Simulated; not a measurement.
# SnNiCu2, PBE0: a self-consistent calculation at fixed positions

Program: an electronic-structure code (development build), plane waves with its own PAW datasets. The cell is strained, with displaced atoms. It was generated, and needn't be a real material.

## Input

Lengths are in Å, energies in eV and positions fractional. Keys for the starting density, mixing and convergence are left out.

```yaml
crystal:
  lattice:
    - [-0.058279, 2.966351, 3.01555]
    - [2.860009, 0.077019, 2.880252]
    - [2.858377, 2.829422, 0.07865]
  atoms:
    - { symbol: Sn, position: [0.018391, 0.063305, 0.938749] }
    - { symbol: Ni, position: [0.527835, 0.541918, 0.471065] }
    - { symbol: Cu, position: [0.229388, 0.278924, 0.230219] }
    - { symbol: Cu, position: [0.717215, 0.77588, 0.743943] }
kpoints:
  mp_grid: { grid: [3, 4, 4], shift: [0, 0, 0] }
magnetization:
  spin_polarized: false
scf:
  occupations: { method: fermi_dirac, width: 0.0533 }
hamiltonian:
  pseudopotentials: { kind: paw }
  xc: pbe0
basis:
  ecutwfc: 420
```

## Result

The hybrid ran on the mesh above. Its free energy and density were then corrected to a 5×6×6 mesh, by adding the change that a PBE run showed between the two meshes.

- Free energy: -25112.9026 eV per cell, -6278.2257 eV per atom (its zero depends on the PAW datasets)
- Valence electrons: 70
- k-points at the start of the run: 26
- Spin: not polarised

Electrons near each atom are the smooth valence density's integral over a sphere (radii in Å: Sn 1.40, Ni 1.38, Cu 1.40). The spheres may overlap, only waves up to 11 Å⁻¹ are summed, and the values aren't ionic charges.

| Atom | Electrons |
|---|---|
| Sn 1 | 12.73 |
| Ni 2 | 17.97 |
| Cu 3 | 19.12 |
| Cu 4 | 19.10 |

Long-wave Fourier components of the smooth valence density, as the integral over the cell of the density times exp(-iG·r), in electrons:

| h k l | d, Å | Re | Im |
|---|---|---|---|
| 1 0 0 | 3.458 | -6.49 | 1.30 |
| 1 1 1 | 3.367 | -4.97 | 2.54 |
| 0 1 0 | 3.249 | -6.03 | 0.38 |
| 0 0 1 | 3.245 | -4.65 | 0.81 |
| 1 1 0 | 2.902 | -9.65 | -9.56 |
| 0 1 1 | 2.888 | -7.29 | 1.42 |
| 1 0 1 | 2.853 | -6.78 | -4.89 |
| 2 1 1 | 2.114 | 38.5 | -0.20 |
| 1 0 -1 | 2.066 | 38.1 | -4.36 |
| 1 -1 0 | 2.050 | 37.8 | 10.2 |
| 1 2 1 | 2.028 | 36.8 | -10.1 |
| 1 1 2 | 2.010 | 38.2 | 4.13 |
| 0 1 -1 | 1.963 | 34.7 | -13.7 |
| 2 1 0 | 1.796 | -2.47 | 3.17 |

This state isn't known to be the ground state. Spin polarisation was switched off, and a magnetic state may lie much lower.
